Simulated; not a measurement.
# O3TiLa, a composed functional +U: a self-consistent calculation at fixed positions

Program: an electronic-structure code (development build), plane waves with its own PAW datasets. The cell is a slab in vacuum. It was generated, and needn't be a real material.

## Input

Lengths are in Å, energies in eV and positions fractional. Keys for the starting density, mixing and convergence are left out.

```yaml
crystal:
  lattice:
    - [5.508381, 0.0, 0.0]
    - [-2.762837, 4.77598, 0.0]
    - [0.0, 0.0, 10.835286]
  atoms:
    - { symbol: O, position: [0.24593, 0.258039, 0.162454] }
    - { symbol: O, position: [0.752762, 0.735839, 0.150453] }
    - { symbol: O, position: [0.246483, 0.742987, 0.163299] }
    - { symbol: Ti, position: [0.399303, 0.590112, 0.051312] }
    - { symbol: La, position: [0.7522, 0.241444, 0.158965] }
kpoints:
  mp_grid: { grid: [4, 4, 1], shift: [0.0, 0.0, 0.0] }
magnetization:
  spin_polarized: true
scf:
  occupations: { method: fermi_dirac }
hamiltonian:
  pseudopotentials: { kind: paw }
  xc: { exchange: { rpw86: 0.17, b88: 0.83 }, correlation: lda }
  hubbard:
    projectors: all-electron-ortho-atomic
    sites: [{ species: Ti, l: d, u_eff: 5.27 }]
basis:
  ecutwfc: 420
```

## Result

- Free energy: -10605.8693 eV per cell, -2121.1739 eV per atom (its zero depends on the PAW datasets)
- Energy extrapolated to zero smearing: -10605.8546 eV per cell
- Valence electrons: 41
- k-points at the start of the run: 10
- Spin: collinear
- Total spin moment of the cell: about 1.0 μB

Electrons near each atom are the smooth valence density's integral over a sphere (radii in Å: O 0.95, Ti 1.40, La 1.40). The spheres may overlap, only waves up to 11 Å⁻¹ are summed, and the values aren't ionic charges. The spin moments are the program's own, from other spheres that don't overlap.

| Atom | Electrons | Spin moment, μB |
|---|---|---|
| O 1 | 5.55 | -0.09 |
| O 2 | 5.54 | -0.08 |
| O 3 | 5.59 | -0.08 |
| Ti 4 | 11.23 | 0.60 |
| La 5 | 8.02 | 0.02 |

Eigenvalues of the Hubbard occupation matrices (spin up; spin down):

- Ti 4 3d: 0.11 0.11 0.27 0.29 0.87; 0.07 0.10 0.10 0.21 0.23

Long-wave Fourier components of the smooth valence density, as its integral over the cell times exp(-iG·r), in electrons:

| h k l | d, Å | Re | Im |
|---|---|---|---|
| 0 0 1 | 10.835 | 25.8 | -27.1 |
| 0 0 2 | 5.418 | -2.46 | -28.5 |
| 0 1 0 | 4.776 | -8.52 | 4.06 |
| 1 -1 0 | 4.776 | 2.41 | 9.10 |
| 1 0 0 | 4.768 | -7.00 | -4.59 |
| 0 1 1 | 4.370 | -6.79 | 7.31 |
| 0 1 -1 | 4.370 | -8.24 | 1.44 |
| 1 -1 1 | 4.370 | 5.90 | 7.86 |
| 1 -1 -1 | 4.370 | -0.07 | 8.33 |
| 1 0 1 | 4.364 | -7.91 | -2.23 |
| 1 0 -1 | 4.364 | -5.21 | -6.07 |
| 0 0 3 | 3.612 | -15.8 | -9.92 |
| 0 1 2 | 3.583 | -2.61 | 8.69 |
| 0 1 -2 | 3.583 | -7.68 | -0.64 |

This state isn't known to be the ground state.
